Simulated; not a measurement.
# CsClCa4, PBE: a self-consistent calculation at fixed positions

Program: an electronic-structure code (development build), plane waves with its own PAW datasets. The cell is a known structure type with other elements put in, at an estimated volume. It was generated, and needn't be a real material.

## Input

Lengths are in Å, energies in eV and positions fractional. Keys for the starting density, mixing and convergence are left out.

```yaml
crystal:
  lattice:
    - [0.0, 4.844847, 4.844847]
    - [4.844847, 0.0, 4.844847]
    - [4.844847, 4.844847, 0.0]
  atoms:
    - { symbol: Cs, position: [0.5, 0.5, 0.5] }
    - { symbol: Cl, position: [0.0, 0.0, 0.0] }
    - { symbol: Ca, position: [0.127, 0.127, 0.127] }
    - { symbol: Ca, position: [0.619, 0.127, 0.127] }
    - { symbol: Ca, position: [0.127, 0.127, 0.619] }
    - { symbol: Ca, position: [0.127, 0.619, 0.127] }
kpoints:
  mp_grid: { grid: [3, 3, 3], shift: [0.0, 0.0, 0.0] }
magnetization:
  spin_polarized: false
scf:
  occupations: { method: fermi_dirac }
  lower_state_search: "off"
hamiltonian:
  pseudopotentials: { kind: paw }
  xc: pbe
basis:
  ecutwfc: 420
```

## Result

- Free energy: -14010.6642 eV per cell, -2335.1107 eV per atom (its zero depends on the PAW datasets)
- Energy extrapolated to zero smearing: -14010.4616 eV per cell
- Valence electrons: 56
- k-points at the start of the run: 4
- Spin: not polarised

Electrons near each atom are the smooth valence density's integral over a sphere (radii in Å: Cs 1.40, Cl 1.28, Ca 1.40). The spheres may overlap, only waves up to 11 Å⁻¹ are summed, and the values aren't ionic charges.

| Atom | Electrons |
|---|---|
| Cs 1 | 6.69 |
| Cl 2 | 7.00 |
| Ca 3 | 8.85 |
| Ca 4 | 8.85 |
| Ca 5 | 8.85 |
| Ca 6 | 8.85 |

Long-wave Fourier components of the smooth valence density, as its integral over the cell times exp(-iG·r), in electrons:

| h k l | d, Å | Re | Im |
|---|---|---|---|
| 0 0 1 | 5.594 | 10.4 | -11.8 |
| 0 1 0 | 5.594 | 10.4 | -11.8 |
| 1 0 0 | 5.594 | 10.4 | -11.8 |
| 1 1 1 | 5.594 | 10.4 | 11.8 |
| 0 1 1 | 4.845 | 9.94 | 0.00 |
| 1 0 1 | 4.845 | 9.94 | 0.00 |
| 1 1 0 | 4.845 | 9.94 | 0.00 |
| 0 1 -1 | 3.426 | 8.19 | 0.00 |
| 1 0 -1 | 3.426 | 8.19 | 0.00 |
| 1 1 2 | 3.426 | 8.19 | 0.00 |
| 1 2 1 | 3.426 | 8.19 | 0.00 |
| 1 -1 0 | 3.426 | 8.19 | 0.00 |
| 2 1 1 | 3.426 | 8.19 | 0.00 |
| 0 1 2 | 2.922 | -7.15 | -7.61 |

This state isn't known to be the ground state.
